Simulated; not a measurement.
# GdB2Co2, a composed functional: a self-consistent calculation at fixed positions

Program: an electronic-structure code (development build), plane waves with its own PAW datasets. The cell matches entry 1510993 of the Crystallography Open Database, at 0.962 times its volume per atom.

## Input

Lengths are in Å, energies in eV and positions fractional. Keys for the starting density, mixing and convergence are left out.

```yaml
crystal:
  lattice:
    - [-1.76367145, 1.76367145, 4.70904719]
    - [1.76367145, -1.76367145, 4.70904719]
    - [1.76367145, 1.76367145, -4.70904719]
  atoms:
    - { symbol: Gd, position: [0.0, 0.0, 0.0] }
    - { symbol: B, position: [0.375, 0.375, 0.0] }
    - { symbol: B, position: [0.625, 0.625, 0.0] }
    - { symbol: Co, position: [0.75, 0.25, 0.5] }
    - { symbol: Co, position: [0.25, 0.75, 0.5] }
kpoints:
  mp_grid: { grid: [5, 5, 7], shift: [0.0, 0.0, 0.0] }
magnetization:
  spin_polarized: false
scf:
  occupations: { method: tetrahedron }
  lower_state_search: "off"
hamiltonian:
  pseudopotentials: { kind: paw }
  xc: { exchange: { pbe: 0.66, slater: 0.34 }, correlation: pbe }
basis:
  ecutwfc: 420
```

## Result

- Free energy: -19726.8463 eV per cell, -3945.3693 eV per atom (its zero depends on the PAW datasets)
- Valence electrons: 58
- k-points at the start of the run: 54
- Spin: not polarised

Electrons near each atom are the smooth valence density's integral over a sphere (radii in Å: Gd 1.40, B 1.15, Co 1.39). The spheres may overlap, only waves up to 11 Å⁻¹ are summed, and the values aren't ionic charges.

| Atom | Electrons |
|---|---|
| Gd 1 | 15.94 |
| B 2 | 2.82 |
| B 3 | 2.82 |
| Co 4 | 17.27 |
| Co 5 | 17.27 |

Long-wave Fourier components of the smooth valence density, as its integral over the cell times exp(-iG·r), in electrons:

| h k l | d, Å | Re | Im |
|---|---|---|---|
| 1 1 -1 | 4.709 | -15.8 | 0.00 |
| 0 1 0 | 3.303 | 9.17 | 0.00 |
| 0 1 -1 | 3.303 | 9.17 | 0.00 |
| 1 0 0 | 3.303 | 9.17 | 0.00 |
| 1 0 -1 | 3.303 | 9.17 | 0.00 |
| 0 0 1 | 2.494 | -11.9 | 0.00 |
| 1 -1 0 | 2.494 | -11.9 | 0.00 |
| 2 2 -2 | 2.354 | 28.1 | 0.00 |
| 1 2 -2 | 2.345 | 9.28 | 0.00 |
| 1 2 -1 | 2.345 | 9.28 | 0.00 |
| 2 1 -2 | 2.345 | 9.28 | 0.00 |
| 2 1 -1 | 2.345 | 9.28 | 0.00 |
| 0 2 -1 | 2.204 | 28.1 | 0.00 |
| 1 1 0 | 2.204 | 28.1 | 0.00 |

This state isn't known to be the ground state.
